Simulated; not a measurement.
# S4SnCdCu2, PBEsol: a self-consistent calculation at fixed positions

Program: an electronic-structure code (development build), plane waves with its own PAW datasets. The cell is a known structure type with other elements put in, then strained and with its atoms displaced. It was generated, and needn't be a real material.

## Input

Lengths are in Å, energies in eV and positions fractional. Keys for the starting density, mixing and convergence are left out.

```yaml
crystal:
  lattice:
    - [0.07505, 5.786249, 0.081081]
    - [5.569472, 0.07505, -0.017988]
    - [2.839843, 2.8514, -5.315481]
  atoms:
    - { symbol: S, position: [0.428699, 0.372906, 0.74441] }
    - { symbol: S, position: [0.62658, 0.134433, 0.285557] }
    - { symbol: S, position: [0.895087, 0.90556, 0.653073] }
    - { symbol: S, position: [0.133042, 0.573692, 0.291505] }
    - { symbol: Sn, position: [0.519228, 0.544478, 0.974709] }
    - { symbol: Cd, position: [0.002815, 0.987571, 0.97855] }
    - { symbol: Cu, position: [0.761212, 0.247555, 0.476815] }
    - { symbol: Cu, position: [0.2242, 0.815393, 0.479835] }
kpoints:
  mp_grid: { grid: [4, 4, 4], shift: [0.0, 0.0, 0.5] }
magnetization:
  spin_polarized: false
scf:
  occupations: { method: cold, width: 0.1464 }
  lower_state_search: "off"
hamiltonian:
  pseudopotentials: { kind: paw }
  xc: pbesol
basis:
  ecutwfc: 420
```

## Result

- Free energy: -30852.7364 eV per cell, -3856.5921 eV per atom (its zero depends on the PAW datasets)
- Energy extrapolated to zero smearing: -30852.7364 eV per cell
- Valence electrons: 96
- k-points at the start of the run: 32
- Spin: not polarised

Electrons near each atom are the smooth valence density's integral over a sphere (radii in Å: S 1.32, Sn 1.40, Cd 1.40, Cu 1.40). The spheres may overlap, only waves up to 11 Å⁻¹ are summed, and the values aren't ionic charges.

| Atom | Electrons |
|---|---|
| S 1 | 5.33 |
| S 2 | 5.48 |
| S 3 | 5.81 |
| S 4 | 5.35 |
| Sn 5 | 12.36 |
| Cd 6 | 18.59 |
| Cu 7 | 19.20 |
| Cu 8 | 18.83 |

Long-wave Fourier components of the smooth valence density, as its integral over the cell times exp(-iG·r), in electrons:

| h k l | d, Å | Re | Im |
|---|---|---|---|
| 0 0 1 | 5.345 | -10.9 | -1.14 |
| 1 0 0 | 5.149 | 9.33 | 1.89 |
| 1 0 1 | 5.026 | -0.10 | -1.45 |
| 0 1 1 | 4.953 | -3.67 | 5.09 |
| 0 1 0 | 4.924 | 12.9 | 0.83 |
| 1 1 1 | 4.065 | -7.02 | 0.13 |
| 1 -1 0 | 3.959 | -4.33 | -7.19 |
| 1 1 0 | 3.260 | 53.0 | 4.57 |
| 1 -1 -1 | 3.220 | 48.1 | -11.2 |
| 1 1 2 | 3.212 | 50.6 | -2.66 |
| 1 -1 1 | 3.144 | 49.2 | 23.6 |
| 1 0 -1 | 3.074 | 1.01 | 0.29 |
| 0 1 2 | 3.011 | 14.4 | 4.55 |
| 1 0 2 | 2.995 | 11.0 | 1.45 |

This state isn't known to be the ground state.
